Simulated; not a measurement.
# N6Ge2Cu2, PBE: a self-consistent calculation at fixed positions

Program: an electronic-structure code (development build), plane waves with its own PAW datasets. The cell is a known structure type with other elements put in, at an estimated volume. It was generated, and needn't be a real material.

## Input

Lengths are in Å, energies in eV and positions fractional. Keys for the starting density, mixing and convergence are left out.

```yaml
crystal:
  lattice:
    - [4.92334, 0.0, 0.0]
    - [0.0, 8.673652, 0.0]
    - [0.0, 0.0, 3.018855]
  atoms:
    - { symbol: "N", position: [0.2836, 0.083, 0.5] }
    - { symbol: "N", position: [0.7164, 0.917, 0.5] }
    - { symbol: "N", position: [0.2836, 0.417, 0.5] }
    - { symbol: "N", position: [0.7164, 0.583, 0.5] }
    - { symbol: Ge, position: [0.0744, 0.25, 0.5] }
    - { symbol: Ge, position: [0.9256, 0.75, 0.5] }
    - { symbol: "N", position: [0.864, 0.25, 0.0] }
    - { symbol: "N", position: [0.136, 0.75, 0.0] }
    - { symbol: Cu, position: [0.5, 0.0, 0.0] }
    - { symbol: Cu, position: [0.5, 0.5, 0.0] }
kpoints:
  mp_grid: { grid: [4, 2, 6], shift: [0.5, 0.5, 0.0] }
magnetization:
  spin_polarized: false
scf:
  occupations: { method: gaussian, width: 0.0269 }
  lower_state_search: "off"
hamiltonian:
  pseudopotentials: { kind: paw }
  xc: pbe
basis:
  ecutwfc: 420
```

## Result

- Free energy: -24132.5681 eV per cell, -2413.2568 eV per atom (its zero depends on the PAW datasets)
- Energy extrapolated to zero smearing: -24132.5661 eV per cell
- Valence electrons: 96
- k-points at the start of the run: 8
- Spin: not polarised

Electrons near each atom are the smooth valence density's integral over a sphere (radii in Å: N 1.02, Ge 1.40, Cu 1.40). The spheres may overlap, only waves up to 11 Å⁻¹ are summed, and the values aren't ionic charges.

| Atom | Electrons |
|---|---|
| N 1 | 4.77 |
| N 2 | 4.77 |
| N 3 | 4.77 |
| N 4 | 4.77 |
| Ge 5 | 14.63 |
| Ge 6 | 14.63 |
| N 7 | 4.82 |
| N 8 | 4.82 |
| Cu 9 | 18.92 |
| Cu 10 | 18.92 |

Long-wave Fourier components of the smooth valence density, as its integral over the cell times exp(-iG·r), in electrons:

| h k l | d, Å | Re | Im |
|---|---|---|---|
| 1 0 0 | 4.923 | -10.7 | 0.00 |
| 0 2 0 | 4.337 | 10.2 | 0.00 |
| 1 1 0 | 4.282 | -11.8 | 0.00 |
| 1 -1 0 | 4.282 | 11.8 | 0.00 |
| 1 2 0 | 3.254 | -53.7 | 0.00 |
| 1 -2 0 | 3.254 | -53.7 | 0.00 |
| 0 0 1 | 3.019 | 3.15 | 0.00 |
| 1 0 1 | 2.574 | -36.0 | 0.00 |
| 1 0 -1 | 2.574 | -36.0 | 0.00 |
| 1 3 0 | 2.493 | -7.55 | 0.00 |
| 1 -3 0 | 2.493 | 7.55 | 0.00 |
| 0 2 1 | 2.478 | 32.1 | 0.00 |
| 0 2 -1 | 2.478 | 32.1 | 0.00 |
| 1 1 1 | 2.467 | 17.3 | 0.00 |

This state isn't known to be the ground state.
